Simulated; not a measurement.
# Si4Re4La2, r2SCAN: a self-consistent calculation at fixed positions

Program: an electronic-structure code (development build), plane waves with its own PAW datasets. The cell is strained, with displaced atoms. It was generated, and needn't be a real material.

## Input

Lengths are in Å, energies in eV and positions fractional. Keys for the starting density, mixing and convergence are left out.

```yaml
crystal:
  lattice:
    - [-0.001798, 4.168879, 0.002408]
    - [4.250099, -0.001838, 0.003811]
    - [2.114686, 2.077411, -10.597488]
  atoms:
    - { symbol: Si, position: [0.550975, 0.361468, 0.285028] }
    - { symbol: Si, position: [0.388419, 0.618736, 0.714449] }
    - { symbol: Re, position: [0.923455, 0.735443, 0.565109] }
    - { symbol: Re, position: [0.027944, 0.292676, 0.419332] }
    - { symbol: Re, position: [0.462784, 0.242157, 0.582116] }
    - { symbol: Re, position: [0.553602, 0.775326, 0.411865] }
    - { symbol: La, position: [0.145579, 0.909979, 0.156288] }
    - { symbol: La, position: [0.899063, 0.129561, 0.816528] }
    - { symbol: Si, position: [0.707892, 0.460508, 0.057003] }
    - { symbol: Si, position: [0.250482, 0.54024, 0.910843] }
kpoints:
  mp_grid: { grid: [5, 4, 2], shift: [0.5, 0.5, 0.0] }
magnetization:
  spin_polarized: false
scf:
  occupations: { method: cold, width: 0.0136 }
  lower_state_search: "off"
hamiltonian:
  pseudopotentials: { kind: paw }
  xc: r2scan
basis:
  ecutwfc: 500
```

## Result

- Free energy: -58611.8368 eV per cell, -5861.1837 eV per atom (its zero depends on the PAW datasets)
- Energy extrapolated to zero smearing: -58611.8367 eV per cell
- Valence electrons: 98
- k-points at the start of the run: 20
- Spin: not polarised

Electrons near each atom are the smooth valence density's integral over a sphere (radii in Å: Si 1.40, Re 1.40, La 1.40). The spheres may overlap, only waves up to 11 Å⁻¹ are summed, and the values aren't ionic charges.

| Atom | Electrons |
|---|---|
| Si 1 | 3.85 |
| Si 2 | 4.10 |
| Re 3 | 13.87 |
| Re 4 | 13.84 |
| Re 5 | 13.85 |
| Re 6 | 13.85 |
| La 7 | 8.23 |
| La 8 | 8.36 |
| Si 9 | 3.38 |
| Si 10 | 3.68 |

Long-wave Fourier components of the smooth valence density, as its integral over the cell times exp(-iG·r), in electrons:

| h k l | d, Å | Re | Im |
|---|---|---|---|
| 0 0 1 | 10.601 | -35.5 | -0.22 |
| 0 0 2 | 5.300 | 16.7 | 1.17 |
| 0 1 0 | 4.169 | 1.03 | -1.21 |
| 0 1 1 | 4.166 | 8.47 | -1.10 |
| 1 0 0 | 4.091 | 4.13 | 2.15 |
| 1 0 1 | 4.090 | 0.73 | -3.91 |
| 0 1 -1 | 3.645 | -1.72 | 0.14 |
| 0 1 2 | 3.639 | -1.10 | 0.16 |
| 1 0 -1 | 3.592 | 6.43 | -4.86 |
| 1 0 2 | 3.589 | -4.04 | 5.17 |
| 0 0 3 | 3.534 | -10.4 | -2.93 |
| 0 1 -2 | 3.005 | -6.56 | 3.74 |
| 0 1 3 | 2.999 | -5.72 | -2.00 |
| 1 -1 0 | 2.977 | 6.52 | 0.73 |

This state isn't known to be the ground state.
